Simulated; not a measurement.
# Se, PBE: a self-consistent calculation at fixed positions

Program: an electronic-structure code (development build), plane waves with its own PAW datasets. The system is an isolated atom, molecule or cluster in a periodic box.

## Input

Lengths are in Å, energies in eV and positions fractional. Keys for the starting density, mixing and convergence are left out.

```yaml
crystal:
  lattice:
    - [9.49864, 0.0, 0.0]
    - [0.0, 7.527619, 0.0]
    - [0.0, 0.0, 5.510107]
  atoms:
    - { symbol: Se, position: [0.827291, 0.407065, 0.610744] }
kpoints:
  mp_grid: { grid: [1, 1, 1], shift: [0.0, 0.0, 0.0] }
magnetization:
  spin_polarized: false
scf:
  occupations: { method: fermi_dirac }
  lower_state_search: "off"
hamiltonian:
  pseudopotentials: { kind: paw }
  xc: pbe
basis:
  ecutwfc: 420
```

## Result

- Free energy: -5465.8715 eV per cell, -5465.8715 eV per atom (its zero depends on the PAW datasets)
- Energy extrapolated to zero smearing: -5465.6814 eV per cell
- Valence electrons: 16
- k-points at the start of the run: 1
- Spin: not polarised

Electrons near each atom are the smooth valence density's integral over a sphere (radii in Å: Se 1.40). The spheres may overlap, only waves up to 11 Å⁻¹ are summed, and the values aren't ionic charges.

| Atom | Electrons |
|---|---|
| Se 1 | 14.47 |

Long-wave Fourier components of the smooth valence density, as its integral over the cell times exp(-iG·r), in electrons:

| h k l | d, Å | Re | Im |
|---|---|---|---|
| 1 0 0 | 9.499 | 7.11 | 13.5 |
| 0 1 0 | 7.528 | -12.4 | -8.17 |
| 1 1 0 | 5.900 | 1.39 | -14.1 |
| 1 -1 0 | 5.900 | -12.4 | -6.81 |
| 0 0 1 | 5.510 | -10.7 | 8.97 |
| 1 0 1 | 4.766 | -12.4 | -5.09 |
| 1 0 -1 | 4.766 | 2.80 | -13.1 |
| 2 0 0 | 4.749 | -7.53 | 11.0 |
| 0 1 1 | 4.446 | 13.0 | -1.46 |
| 0 1 -1 | 4.446 | 3.76 | 12.6 |
| 1 1 1 | 4.027 | 7.09 | 10.4 |
| 1 1 -1 | 4.027 | -8.99 | 8.83 |
| 1 -1 1 | 4.027 | 12.4 | -2.44 |
| 1 -1 -1 | 4.027 | 4.60 | 11.7 |

This state isn't known to be the ground state.
